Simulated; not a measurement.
# BH3, PBE: a self-consistent calculation at fixed positions

Program: an electronic-structure code (development build), plane waves with its own PAW datasets. The system is an isolated atom, molecule or cluster in a periodic box.

## Input

Lengths are in Å, energies in eV and positions fractional. Keys for the starting density, mixing and convergence are left out.

```yaml
crystal:
  lattice:
    - [10.526457, 0.0, 0.0]
    - [0.0, 11.547581, 0.0]
    - [0.0, 0.0, 11.08442]
  atoms:
    - { symbol: B, position: [0.501017206, 0.492661794, 0.521536901] }
    - { symbol: H, position: [0.508677191, 0.586180695, 0.568889323] }
    - { symbol: H, position: [0.546037956, 0.413819305, 0.564076988] }
    - { symbol: H, position: [0.453962044, 0.481539579, 0.431110677] }
kpoints:
  mp_grid: { grid: [1, 1, 1], shift: [0.0, 0.0, 0.0] }
magnetization:
  spin_polarized: false
scf:
  occupations: { method: cold, width: 0.0386 }
  lower_state_search: "off"
hamiltonian:
  pseudopotentials: { kind: paw }
  xc: pbe
basis:
  ecutwfc: 420
```

## Result

- Free energy: -202.4064 eV per cell, -50.6016 eV per atom (its zero depends on the PAW datasets)
- Energy extrapolated to zero smearing: -202.4064 eV per cell
- Valence electrons: 6
- k-points at the start of the run: 1
- Spin: not polarised

Electrons near each atom are the smooth valence density's integral over a sphere (radii in Å: B 1.15, H 0.66). The spheres may overlap, only waves up to 11 Å⁻¹ are summed, and the values aren't ionic charges.

| Atom | Electrons |
|---|---|
| B 1 | 3.27 |
| H 2 | 0.78 |
| H 3 | 0.85 |
| H 4 | 0.85 |

Long-wave Fourier components of the smooth valence density, as its integral over the cell times exp(-iG·r), in electrons:

| h k l | d, Å | Re | Im |
|---|---|---|---|
| 0 1 0 | 11.548 | -5.44 | -0.23 |
| 0 0 1 | 11.084 | -5.44 | 0.76 |
| 1 0 0 | 10.527 | -5.65 | 0.08 |
| 0 1 1 | 7.997 | 4.89 | -0.40 |
| 0 1 -1 | 7.997 | 4.99 | 0.84 |
| 1 1 0 | 7.779 | 5.23 | 0.17 |
| 1 -1 0 | 7.779 | 5.03 | -0.23 |
| 1 0 1 | 7.633 | 4.83 | -0.79 |
| 1 0 -1 | 7.633 | 5.42 | 0.66 |
| 1 1 1 | 6.368 | -4.43 | 0.48 |
| 1 1 -1 | 6.368 | -5.08 | -0.82 |
| 1 -1 1 | 6.368 | -4.36 | 0.75 |
| 1 -1 -1 | 6.368 | -4.78 | -0.32 |
| 0 2 0 | 5.774 | 4.04 | 0.41 |

This state isn't known to be the ground state.
